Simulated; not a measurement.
# Zr6Ag4, a composed functional: a self-consistent calculation at fixed positions

Program: an electronic-structure code (development build), plane waves with its own PAW datasets. The cell is a known structure type with other elements put in, then strained and with its atoms displaced. It was generated, and needn't be a real material.

## Input

Lengths are in Å, energies in eV and positions fractional. Keys for the starting density, mixing and convergence are left out.

```yaml
crystal:
  lattice:
    - [7.210209, -0.050864, 0.001915]
    - [-0.050864, 7.210591, 0.063957]
    - [0.001022, 0.034129, 3.772869]
  atoms:
    - { symbol: Zr, position: [0.115664, 0.697554, 0.482174] }
    - { symbol: Zr, position: [0.271407, 0.138728, 0.51343] }
    - { symbol: Zr, position: [0.806971, 0.348501, 0.474345] }
    - { symbol: Zr, position: [0.647529, 0.819773, 0.530669] }
    - { symbol: Ag, position: [0.391219, 0.887347, 0.987085] }
    - { symbol: Ag, position: [0.143495, 0.366932, 0.015192] }
    - { symbol: Ag, position: [0.659669, 0.147917, 0.98038] }
    - { symbol: Ag, position: [0.848362, 0.606832, 0.998099] }
    - { symbol: Zr, position: [0.977602, 0.994731, 0.954252] }
    - { symbol: Zr, position: [0.468177, 0.478307, 0.995163] }
kpoints:
  mp_grid: { grid: [3, 3, 5], shift: [0.5, 0.0, 0.5] }
magnetization:
  spin_polarized: false
scf:
  occupations: { method: cold, width: 0.0753 }
  lower_state_search: "off"
hamiltonian:
  pseudopotentials: { kind: paw }
  xc:
    exchange: { pbe: { weight: 1.0, kappa: 1.27, mu: 0.2008 } }
    correlation: pbe
basis:
  ecutwfc: 420
```

## Result

- Free energy: -55377.3094 eV per cell, -5537.7309 eV per atom (its zero depends on the PAW datasets)
- Energy extrapolated to zero smearing: -55377.3100 eV per cell
- Valence electrons: 148
- k-points at the start of the run: 23
- Spin: not polarised

Electrons near each atom are the smooth valence density's integral over a sphere (radii in Å: Zr 1.40, Ag 1.40). The spheres may overlap, only waves up to 11 Å⁻¹ are summed, and the values aren't ionic charges.

| Atom | Electrons |
|---|---|
| Zr 1 | 10.03 |
| Zr 2 | 10.14 |
| Zr 3 | 10.19 |
| Zr 4 | 10.06 |
| Ag 5 | 18.45 |
| Ag 6 | 18.50 |
| Ag 7 | 18.52 |
| Ag 8 | 18.56 |
| Zr 9 | 10.22 |
| Zr 10 | 10.08 |

Long-wave Fourier components of the smooth valence density, as its integral over the cell times exp(-iG·r), in electrons:

| h k l | d, Å | Re | Im |
|---|---|---|---|
| 1 0 0 | 7.210 | 1.95 | 4.50 |
| 0 1 0 | 7.209 | 0.16 | -2.97 |
| 1 -1 0 | 5.134 | -17.0 | -2.67 |
| 1 1 0 | 5.062 | -19.3 | -5.61 |
| 0 0 1 | 3.772 | 42.7 | 4.13 |
| 2 0 0 | 3.605 | -11.1 | -2.01 |
| 0 2 0 | 3.605 | 0.18 | 3.98 |
| 0 1 1 | 3.367 | -4.00 | -0.01 |
| 1 0 1 | 3.344 | -6.17 | -0.10 |
| 1 0 -1 | 3.341 | -2.08 | 5.00 |
| 0 1 -1 | 3.318 | -1.22 | -12.0 |
| 2 -1 0 | 3.243 | 21.3 | -14.1 |
| 1 -2 0 | 3.242 | -22.0 | 4.74 |
| 2 1 0 | 3.206 | -16.5 | 12.0 |

This state isn't known to be the ground state.
